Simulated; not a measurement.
# CsSbF6, a composed functional: a self-consistent calculation at fixed positions

Program: an electronic-structure code (development build), plane waves with its own PAW datasets. The cell is strained, with displaced atoms. It was generated, and needn't be a real material.

## Input

Lengths are in Å, energies in eV and positions fractional. Keys for the starting density, mixing and convergence are left out.

```yaml
crystal:
  lattice:
    - [3.99849, 2.303311, 2.782776]
    - [-3.997331, 2.305929, 2.778944]
    - [0.002846, -4.609836, 2.781354]
  atoms:
    - { symbol: Cs, position: [0.510344, 0.508592, 0.538884] }
    - { symbol: Sb, position: [0.996826, 0.980877, 0.013357] }
    - { symbol: F, position: [0.213212, 0.302734, 0.93042] }
    - { symbol: F, position: [0.911224, 0.193607, 0.258377] }
    - { symbol: F, position: [0.279984, 0.924597, 0.197147] }
    - { symbol: F, position: [0.789209, 0.695065, 0.079149] }
    - { symbol: F, position: [0.093142, 0.78432, 0.741449] }
    - { symbol: F, position: [0.70481, 0.060278, 0.803796] }
kpoints:
  mp_grid: { grid: [2, 2, 2], shift: [0, 0, 0] }
magnetization:
  spin_polarized: false
scf:
  occupations: { method: fermi_dirac, width: 0.0798 }
hamiltonian:
  pseudopotentials: { kind: paw }
  xc:
    exchange: pbe
    correlation: pbe
    exx: { coeff: 0.173, omega: 0.169 }
basis:
  ecutwfc: 420
```

## Result

The hybrid ran on the mesh above. Its free energy and density were then corrected to a 4×4×4 mesh, by adding the change that a PBE run showed between the two meshes.

- Free energy: -17014.1309 eV per cell, -2126.7664 eV per atom (its zero depends on the PAW datasets)
- Valence electrons: 66
- k-points at the start of the run: 8
- Spin: not polarised

Electrons near each atom are the smooth valence density's integral over a sphere (radii in Å: Cs 1.40, Sb 1.40, F 0.96). The spheres may overlap, only waves up to 11 Å⁻¹ are summed, and the values aren't ionic charges.

| Atom | Electrons |
|---|---|
| Cs 1 | 6.69 |
| Sb 2 | 14.51 |
| F 3 | 6.69 |
| F 4 | 6.82 |
| F 5 | 6.81 |
| F 6 | 6.76 |
| F 7 | 6.78 |
| F 8 | 6.74 |

Long-wave Fourier components of the smooth valence density, as its integral over the cell times exp(-iG·r), in electrons:

| h k l | d, Å | Re | Im |
|---|---|---|---|
| 1 0 0 | 5.328 | 16.8 | 0.28 |
| 0 1 0 | 5.326 | 16.9 | 2.46 |
| 0 0 1 | 5.324 | 21.3 | 0.19 |
| 1 -1 0 | 3.998 | 14.3 | -0.91 |
| 0 1 -1 | 3.995 | 16.3 | 3.32 |
| 1 0 -1 | 3.992 | 15.2 | 2.41 |
| 1 0 1 | 3.575 | 15.3 | -2.77 |
| 1 1 0 | 3.572 | 12.9 | 1.61 |
| 0 1 1 | 3.571 | 11.7 | -1.33 |
| 1 -1 1 | 3.199 | 11.5 | -1.93 |
| 1 -1 -1 | 3.195 | 12.5 | 0.17 |
| 1 1 -1 | 3.194 | 13.9 | 2.83 |
| 1 1 1 | 2.781 | -20.4 | 0.41 |
| 2 0 0 | 2.664 | -3.83 | -0.83 |

This state isn't known to be the ground state.
